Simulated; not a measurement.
# S2Pd2, r2SCAN: a self-consistent calculation at fixed positions

Program: an electronic-structure code (development build), plane waves with its own PAW datasets. The cell is a known structure type with other elements put in, at an estimated volume. It was generated, and needn't be a real material.

## Input

Lengths are in Å, energies in eV and positions fractional. Keys for the starting density, mixing and convergence are left out.

```yaml
crystal:
  lattice:
    - [1.901979, 3.294321, 0.0]
    - [-1.901979, 3.294321, 0.0]
    - [0.0, 0.0, 5.197486]
  atoms:
    - { symbol: S, position: [0.3333, 0.3334, 0.25] }
    - { symbol: S, position: [0.6666, 0.6667, 0.75] }
    - { symbol: Pd, position: [0.0, 0.0, 0.0] }
    - { symbol: Pd, position: [0.0, 0.0, 0.5] }
kpoints:
  mp_grid: { grid: [6, 6, 4], shift: [0.0, 0.0, 0.5] }
magnetization:
  spin_polarized: false
scf:
  occupations: { method: fermi_dirac }
  lower_state_search: "off"
hamiltonian:
  pseudopotentials: { kind: paw }
  xc: r2scan
basis:
  ecutwfc: 500
```

## Result

- Free energy: -15783.7917 eV per cell, -3945.9479 eV per atom (its zero depends on the PAW datasets)
- Energy extrapolated to zero smearing: -15783.7448 eV per cell
- Valence electrons: 48
- k-points at the start of the run: 26
- Spin: not polarised

Electrons near each atom are the smooth valence density's integral over a sphere (radii in Å: S 1.32, Pd 1.40). The spheres may overlap, only waves up to 11 Å⁻¹ are summed, and the values aren't ionic charges.

| Atom | Electrons |
|---|---|
| S 1 | 5.32 |
| S 2 | 5.32 |
| Pd 3 | 17.40 |
| Pd 4 | 17.40 |

Long-wave Fourier components of the smooth valence density, as the integral over the cell of the density times exp(-iG·r), in electrons:

| h k l | d, Å | Re | Im |
|---|---|---|---|
| 0 1 0 | 3.294 | 21.9 | 0.00 |
| 1 0 0 | 3.294 | 21.9 | 0.00 |
| 1 1 0 | 3.294 | 21.9 | 0.00 |
| 0 1 1 | 2.783 | -3.85 | 0.00 |
| 0 1 -1 | 2.783 | 3.85 | 0.00 |
| 1 0 1 | 2.783 | -3.85 | 0.00 |
| 1 0 -1 | 2.783 | 3.85 | 0.00 |
| 1 1 1 | 2.783 | 3.85 | 0.00 |
| 1 1 -1 | 2.783 | -3.85 | 0.00 |
| 0 0 2 | 2.599 | 16.7 | 0.00 |
| 0 1 2 | 2.040 | 16.1 | 0.00 |
| 0 1 -2 | 2.040 | 16.1 | 0.00 |
| 1 0 2 | 2.040 | 16.1 | 0.00 |
| 1 0 -2 | 2.040 | 16.1 | 0.00 |

This state isn't known to be the ground state.
